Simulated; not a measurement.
# SeTl2Cl6, a composed functional: a self-consistent calculation at fixed positions

Program: an electronic-structure code (development build), plane waves with its own PAW datasets. The cell is a known structure type with other elements put in, at an estimated volume. It was generated, and needn't be a real material.

## Input

Lengths are in Å, energies in eV and positions fractional. Keys for the starting density, mixing and convergence are left out.

```yaml
crystal:
  lattice:
    - [0.0, 4.927073, 4.927073]
    - [4.927073, 0.0, 4.927073]
    - [4.927073, 4.927073, 0.0]
  atoms:
    - { symbol: Se, position: [0.0, 0.0, 0.0] }
    - { symbol: Tl, position: [0.25, 0.25, 0.25] }
    - { symbol: Tl, position: [0.75, 0.75, 0.75] }
    - { symbol: Cl, position: [0.765, 0.235, 0.235] }
    - { symbol: Cl, position: [0.235, 0.765, 0.235] }
    - { symbol: Cl, position: [0.235, 0.765, 0.765] }
    - { symbol: Cl, position: [0.765, 0.235, 0.765] }
    - { symbol: Cl, position: [0.235, 0.235, 0.765] }
    - { symbol: Cl, position: [0.765, 0.765, 0.235] }
kpoints:
  mp_grid: { grid: [3, 3, 3], shift: [0.0, 0.0, 0.0] }
magnetization:
  spin_polarized: false
scf:
  occupations: { method: fermi_dirac, width: 0.0126 }
  lower_state_search: "off"
hamiltonian:
  pseudopotentials: { kind: paw }
  xc: { exchange: { rpw86: 0.15, slater: 0.85 }, correlation: vwn5 }
basis:
  ecutwfc: 420
```

## Result

- Free energy: -34178.1281 eV per cell, -3797.5698 eV per atom (its zero depends on the PAW datasets)
- Energy extrapolated to zero smearing: -34178.1281 eV per cell
- Valence electrons: 84
- k-points at the start of the run: 4
- Spin: not polarised

Electrons near each atom are the smooth valence density's integral over a sphere (radii in Å: Se 1.40, Tl 1.40, Cl 1.28). The spheres may overlap, only waves up to 11 Å⁻¹ are summed, and the values aren't ionic charges.

| Atom | Electrons |
|---|---|
| Se 1 | 15.20 |
| Tl 2 | 11.10 |
| Tl 3 | 11.10 |
| Cl 4 | 6.19 |
| Cl 5 | 6.19 |
| Cl 6 | 6.19 |
| Cl 7 | 6.19 |
| Cl 8 | 6.19 |
| Cl 9 | 6.19 |

Long-wave Fourier components of the smooth valence density, as its integral over the cell times exp(-iG·r), in electrons:

| h k l | d, Å | Re | Im |
|---|---|---|---|
| 0 0 1 | 5.689 | 17.1 | 0.00 |
| 0 1 0 | 5.689 | 17.1 | 0.00 |
| 1 0 0 | 5.689 | 17.1 | 0.00 |
| 1 1 1 | 5.689 | 17.1 | 0.00 |
| 0 1 1 | 4.927 | 4.55 | 0.00 |
| 1 0 1 | 4.927 | 4.55 | 0.00 |
| 1 1 0 | 4.927 | 4.55 | 0.00 |
| 1 2 1 | 3.484 | 19.2 | 0.00 |
| 2 1 1 | 3.484 | 19.2 | 0.00 |
| 0 1 -1 | 3.484 | 19.2 | 0.00 |
| 1 0 -1 | 3.484 | 19.2 | 0.00 |
| 1 1 2 | 3.484 | 19.2 | 0.00 |
| 1 -1 0 | 3.484 | 19.2 | 0.00 |
| 0 1 2 | 2.971 | 9.94 | 0.00 |

This state isn't known to be the ground state.
